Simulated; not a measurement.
# Pd4In2Ca4, r2SCAN: a self-consistent calculation at fixed positions

Program: an electronic-structure code (development build), plane waves with its own PAW datasets. The cell is a known structure type with other elements put in, then strained and with its atoms displaced. It was generated, and needn't be a real material.

## Input

Lengths are in Å, energies in eV and positions fractional. Keys for the starting density, mixing and convergence are left out.

```yaml
crystal:
  lattice:
    - [4.878075, 2.78721, 0.194942]
    - [4.929331, -2.875072, 0.133353]
    - [1.548414, -0.099314, -7.843694]
  atoms:
    - { symbol: Pd, position: [0.264035, 0.979074, 0.017887] }
    - { symbol: Pd, position: [0.011583, 0.746305, 0.495575] }
    - { symbol: Pd, position: [0.742658, 0.988633, 0.012723] }
    - { symbol: Pd, position: [0.001611, 0.297798, 0.470657] }
    - { symbol: In, position: [0.13816, 0.879749, 0.748287] }
    - { symbol: In, position: [0.853761, 0.143516, 0.223977] }
    - { symbol: Ca, position: [0.508193, 0.207686, 0.672894] }
    - { symbol: Ca, position: [0.801687, 0.487126, 0.84153] }
    - { symbol: Ca, position: [0.54253, 0.761697, 0.343335] }
    - { symbol: Ca, position: [0.210177, 0.44477, 0.167349] }
kpoints:
  mp_grid: { grid: [4, 4, 3], shift: [0.0, 0.0, 0.0] }
magnetization:
  spin_polarized: false
scf:
  occupations: { method: fermi_dirac }
  lower_state_search: "off"
hamiltonian:
  pseudopotentials: { kind: paw }
  xc: r2scan
basis:
  ecutwfc: 500
```

## Result

- Free energy: -46459.4516 eV per cell, -4645.9452 eV per atom (its zero depends on the PAW datasets)
- Energy extrapolated to zero smearing: -46459.3966 eV per cell
- Valence electrons: 138
- k-points at the start of the run: 26
- Spin: not polarised

Electrons near each atom are the smooth valence density's integral over a sphere (radii in Å: Pd 1.40, In 1.40, Ca 1.40). The spheres may overlap, only waves up to 11 Å⁻¹ are summed, and the values aren't ionic charges.

| Atom | Electrons |
|---|---|
| Pd 1 | 17.49 |
| Pd 2 | 17.40 |
| Pd 3 | 17.56 |
| Pd 4 | 17.41 |
| In 5 | 11.70 |
| In 6 | 11.92 |
| Ca 7 | 8.43 |
| Ca 8 | 8.44 |
| Ca 9 | 8.50 |
| Ca 10 | 8.52 |

Long-wave Fourier components of the smooth valence density, as its integral over the cell times exp(-iG·r), in electrons:

| h k l | d, Å | Re | Im |
|---|---|---|---|
| 0 0 1 | 7.890 | 2.11 | -6.45 |
| 0 1 0 | 4.917 | 27.2 | -0.21 |
| 1 0 0 | 4.858 | 30.6 | 1.35 |
| 1 1 0 | 4.842 | 5.21 | -1.21 |
| 1 1 1 | 4.458 | 0.97 | 2.43 |
| 0 1 1 | 4.375 | 20.3 | -1.30 |
| 1 0 1 | 4.255 | -16.4 | -0.94 |
| 1 0 -1 | 4.028 | -24.1 | 4.10 |
| 0 1 -1 | 3.996 | 30.6 | -1.76 |
| 0 0 2 | 3.945 | 23.4 | -1.72 |
| 1 1 -1 | 3.860 | 5.08 | -4.64 |
| 1 1 2 | 3.331 | 6.65 | -2.27 |
| 0 1 2 | 3.240 | 4.66 | -2.88 |
| 1 0 2 | 3.159 | 6.26 | 2.95 |

This state isn't known to be the ground state.
